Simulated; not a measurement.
# O4F4Sb4, PBE: a self-consistent calculation at fixed positions

Program: an electronic-structure code (development build), plane waves with its own PAW datasets. The cell is a slab in vacuum. It was generated, and needn't be a real material.

## Input

Lengths are in Å, energies in eV and positions fractional. Keys for the starting density, mixing and convergence are left out.

```yaml
crystal:
  lattice:
    - [8.308443, 0.0, 0.0]
    - [0.034768, 4.046332, 0.0]
    - [0.0, 0.0, 12.845777]
  atoms:
    - { symbol: O, position: [0.043531, 0.751142, 0.016879] }
    - { symbol: O, position: [0.430693, 0.219409, 0.212854] }
    - { symbol: O, position: [0.541454, 0.767373, 0.138646] }
    - { symbol: O, position: [0.909772, 0.264581, 0.340446] }
    - { symbol: F, position: [0.244701, 0.255646, 0.399934] }
    - { symbol: F, position: [0.225506, 0.795687, 0.20237] }
    - { symbol: F, position: [0.778161, 0.248566, 0.153672] }
    - { symbol: F, position: [0.724739, 0.752864, 0.364434] }
    - { symbol: Sb, position: [0.075297, 0.237985, 0.06175] }
    - { symbol: Sb, position: [0.402889, 0.774471, 0.261043] }
    - { symbol: Sb, position: [0.562849, 0.244539, 0.090422] }
    - { symbol: Sb, position: [0.908274, 0.757387, 0.29679] }
kpoints:
  mp_grid: { grid: [2, 5, 1], shift: [0.0, 0.0, 0.0] }
magnetization:
  spin_polarized: false
scf:
  occupations: { method: fermi_dirac }
  lower_state_search: "off"
hamiltonian:
  pseudopotentials: { kind: paw }
  xc: pbe
basis:
  ecutwfc: 420
```

## Result

- Free energy: -31431.8878 eV per cell, -2619.3240 eV per atom (its zero depends on the PAW datasets)
- Energy extrapolated to zero smearing: -31431.7804 eV per cell
- Valence electrons: 112
- k-points at the start of the run: 6
- Spin: not polarised

Electrons near each atom are the smooth valence density's integral over a sphere (radii in Å: O 0.95, F 0.96, Sb 1.40). The spheres may overlap, only waves up to 11 Å⁻¹ are summed, and the values aren't ionic charges.

| Atom | Electrons |
|---|---|
| O 1 | 5.54 |
| O 2 | 5.86 |
| O 3 | 5.83 |
| O 4 | 5.58 |
| F 5 | 6.52 |
| F 6 | 6.95 |
| F 7 | 6.71 |
| F 8 | 6.81 |
| Sb 9 | 12.83 |
| Sb 10 | 14.35 |
| Sb 11 | 13.48 |
| Sb 12 | 13.52 |

Long-wave Fourier components of the smooth valence density, as its integral over the cell times exp(-iG·r), in electrons:

| h k l | d, Å | Re | Im |
|---|---|---|---|
| 0 0 1 | 12.846 | 23.6 | -78.7 |
| 1 0 0 | 8.308 | 0.81 | -0.99 |
| 1 0 1 | 6.976 | -1.06 | 3.03 |
| 1 0 -1 | 6.976 | -3.31 | -8.23 |
| 0 0 2 | 6.423 | -18.2 | -12.8 |
| 1 0 2 | 5.082 | 9.07 | 13.3 |
| 1 0 -2 | 5.082 | 14.3 | -16.1 |
| 0 0 3 | 4.282 | 12.1 | -11.4 |
| 2 0 0 | 4.154 | 12.9 | 4.90 |
| 0 1 0 | 4.046 | 6.00 | -0.45 |
| 2 0 1 | 3.953 | 36.9 | -26.2 |
| 2 0 -1 | 3.953 | 5.58 | -16.5 |
| 0 1 1 | 3.859 | 9.63 | -17.7 |
| 0 1 -1 | 3.859 | -5.04 | -7.56 |

This state isn't known to be the ground state.
